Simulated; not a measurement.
# Cd4Re4F16, r2SCAN: a self-consistent calculation at fixed positions

Program: an electronic-structure code (development build), plane waves with its own PAW datasets. The cell is a slab in vacuum. It was generated, and needn't be a real material.

## Input

Lengths are in Å, energies in eV and positions fractional. Keys for the starting density, mixing and convergence are left out.

```yaml
crystal:
  lattice:
    - [6.268799, 0.0, 0.0]
    - [-2.183873, 4.754237, 0.0]
    - [0.0, 0.0, 22.395885]
  atoms:
    - { symbol: Cd, position: [0.559927, 0.28095, 0.030532] }
    - { symbol: Cd, position: [0.990154, 0.485801, 0.232583] }
    - { symbol: Cd, position: [0.777943, 0.90074, 0.130396] }
    - { symbol: Cd, position: [0.170843, 0.088867, 0.335301] }
    - { symbol: Re, position: [0.383022, 0.190505, 0.181435], spin: 2.0 }
    - { symbol: Re, position: [0.770142, 0.388891, 0.387652], spin: 2.0 }
    - { symbol: Re, position: [0.132981, 0.56955, 0.074507], spin: -2.0 }
    - { symbol: Re, position: [0.587457, 0.781081, 0.284322], spin: -2.0 }
    - { symbol: F, position: [0.635851, 0.520645, 0.193806] }
    - { symbol: F, position: [0.080857, 0.72105, 0.402074] }
    - { symbol: F, position: [0.419268, 0.513806, 0.093795] }
    - { symbol: F, position: [0.863724, 0.746115, 0.29505] }
    - { symbol: F, position: [0.492034, 0.075285, 0.12272] }
    - { symbol: F, position: [0.89312, 0.261058, 0.325529] }
    - { symbol: F, position: [0.296797, 0.795573, 0.012042] }
    - { symbol: F, position: [0.732022, 0.057853, 0.229233] }
    - { symbol: F, position: [0.87189, 0.621423, 0.06805] }
    - { symbol: F, position: [0.298887, 0.8415, 0.269056] }
    - { symbol: F, position: [0.08735, 0.831606, 0.166178] }
    - { symbol: F, position: [0.518618, 0.081085, 0.375767] }
    - { symbol: F, position: [0.037823, 0.344468, 0.144378] }
    - { symbol: F, position: [0.468941, 0.544121, 0.344005] }
    - { symbol: F, position: [0.811213, 0.052465, 0.032293] }
    - { symbol: F, position: [0.252361, 0.340963, 0.256058] }
kpoints:
  mp_grid: { grid: [3, 4, 1], shift: [0.0, 0.5, 0.0] }
magnetization:
  spin_polarized: true
scf:
  occupations: { method: fermi_dirac, width: 0.0142 }
hamiltonian:
  pseudopotentials: { kind: paw }
  xc: r2scan
basis:
  ecutwfc: 500
```

## Result

- Free energy: -89534.3557 eV per cell, -3730.5982 eV per atom (its zero depends on the PAW datasets)
- Energy extrapolated to zero smearing: -89534.3534 eV per cell
- Valence electrons: 252
- k-points at the start of the run: 6
- Spin: collinear

Electrons near each atom are the smooth valence density's integral over a sphere (radii in Å: Cd 1.40, Re 1.40, F 0.96). The spheres may overlap, only waves up to 11 Å⁻¹ are summed, and the values aren't ionic charges. The spin moments are the program's own, from other spheres that don't overlap.

| Atom | Electrons | Spin moment, μB |
|---|---|---|
| Cd 1 | 18.63 | 0.08 |
| Cd 2 | 18.82 | 0.00 |
| Cd 3 | 18.62 | 0.00 |
| Cd 4 | 18.66 | -0.01 |
| Re 5 | 14.66 | 1.03 |
| Re 6 | 14.24 | 1.40 |
| Re 7 | 14.46 | -1.36 |
| Re 8 | 14.74 | -1.34 |
| F 9 | 6.89 | 0.04 |
| F 10 | 6.73 | 0.06 |
| F 11 | 6.80 | 0.00 |
| F 12 | 6.89 | -0.05 |
| F 13 | 6.98 | 0.10 |
| F 14 | 6.88 | 0.08 |
| F 15 | 6.80 | -0.10 |
| F 16 | 6.90 | -0.07 |
| F 17 | 6.92 | -0.09 |
| F 18 | 6.82 | -0.01 |
| F 19 | 6.81 | 0.00 |
| F 20 | 6.91 | 0.08 |
| F 21 | 6.87 | -0.05 |
| F 22 | 6.91 | -0.09 |
| F 23 | 6.67 | -0.01 |
| F 24 | 6.82 | -0.01 |

Long-wave Fourier components of the smooth valence density, as its integral over the cell times exp(-iG·r), in electrons:

| h k l | d, Å | Re | Im |
|---|---|---|---|
| 0 0 1 | 22.396 | 51.2 | -179 |
| 0 0 2 | 11.198 | -42.8 | -25.7 |
| 0 0 3 | 7.465 | 32.8 | -26.1 |
| 1 0 0 | 5.697 | 2.61 | 10.6 |
| 0 0 4 | 5.599 | -14.3 | -38.0 |
| 1 0 1 | 5.521 | -6.03 | -3.97 |
| 1 0 -1 | 5.521 | -16.1 | 14.7 |
| 1 0 2 | 5.077 | -8.34 | 8.51 |
| 1 0 -2 | 5.077 | -21.9 | 3.27 |
| 1 -1 0 | 4.755 | -15.5 | -16.6 |
| 0 1 0 | 4.754 | -5.20 | -9.08 |
| 1 -1 1 | 4.651 | -10.8 | 5.55 |
| 1 -1 -1 | 4.651 | -1.60 | 1.46 |
| 0 1 1 | 4.651 | -7.15 | 2.60 |

This state isn't known to be the ground state.
